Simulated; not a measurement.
# Ru4B4Rh2, PBE: a self-consistent calculation at fixed positions

Program: an electronic-structure code (development build), plane waves with its own PAW datasets. The cell is disordered. It was generated, and needn't be a real material.

## Input

Lengths are in Å, energies in eV and positions fractional. Keys for the starting density, mixing and convergence are left out.

```yaml
crystal:
  lattice:
    - [4.613374, -0.022075, -0.404339]
    - [0.035243, 4.253101, -0.225965]
    - [1.193793, 0.904488, 5.110296]
  atoms:
    - { symbol: Ru, position: [0.672025, 0.339475, 0.515251] }
    - { symbol: Ru, position: [0.885802, 0.779762, 0.197213] }
    - { symbol: Ru, position: [0.361862, 0.750016, 0.351381] }
    - { symbol: Ru, position: [0.141084, 0.258961, 0.27705] }
    - { symbol: B, position: [0.496833, 0.906815, 0.674892] }
    - { symbol: B, position: [0.039898, 0.22198, 0.692209] }
    - { symbol: B, position: [0.21177, 0.013043, 0.929267] }
    - { symbol: B, position: [0.724685, 0.463166, 0.976522] }
    - { symbol: Rh, position: [0.316137, 0.490409, 0.852917] }
    - { symbol: Rh, position: [0.925705, 0.760966, 0.665502] }
kpoints:
  mp_grid: { grid: [4, 4, 4], shift: [0.5, 0.0, 0.5] }
magnetization:
  spin_polarized: false
scf:
  occupations: { method: fermi_dirac }
  lower_state_search: "off"
hamiltonian:
  pseudopotentials: { kind: paw }
  xc: pbe
basis:
  ecutwfc: 420
```

## Result

- Free energy: -36936.7465 eV per cell, -3693.6747 eV per atom (its zero depends on the PAW datasets)
- Energy extrapolated to zero smearing: -36936.6335 eV per cell
- Valence electrons: 110
- k-points at the start of the run: 32
- Spin: not polarised

Electrons near each atom are the smooth valence density's integral over a sphere (radii in Å: Ru 1.40, B 1.15, Rh 1.40). The spheres may overlap, only waves up to 11 Å⁻¹ are summed, and the values aren't ionic charges.

| Atom | Electrons |
|---|---|
| Ru 1 | 16.01 |
| Ru 2 | 15.95 |
| Ru 3 | 15.97 |
| Ru 4 | 15.98 |
| B 5 | 3.40 |
| B 6 | 3.44 |
| B 7 | 3.41 |
| B 8 | 2.90 |
| Rh 9 | 17.36 |
| Rh 10 | 17.30 |

Long-wave Fourier components of the smooth valence density, as its integral over the cell times exp(-iG·r), in electrons:

| h k l | d, Å | Re | Im |
|---|---|---|---|
| 0 0 1 | 5.235 | -15.3 | -5.81 |
| 1 0 0 | 4.586 | 10.2 | -6.91 |
| 0 1 0 | 4.228 | -15.1 | 12.6 |
| 1 0 1 | 3.715 | -1.44 | -14.3 |
| 0 1 1 | 3.502 | -1.67 | -7.39 |
| 1 0 -1 | 3.234 | 6.57 | -5.71 |
| 1 -1 0 | 3.122 | 13.1 | -2.05 |
| 0 1 -1 | 3.111 | -1.74 | 9.14 |
| 1 1 0 | 3.095 | 3.36 | 11.0 |
| 1 1 1 | 2.906 | -24.5 | 13.0 |
| 1 -1 1 | 2.688 | 15.5 | 7.79 |
| 1 -1 -1 | 2.675 | 4.83 | 8.23 |
| 0 0 2 | 2.618 | -15.7 | 4.43 |
| 1 1 -1 | 2.474 | 6.76 | 1.55 |

This state isn't known to be the ground state.
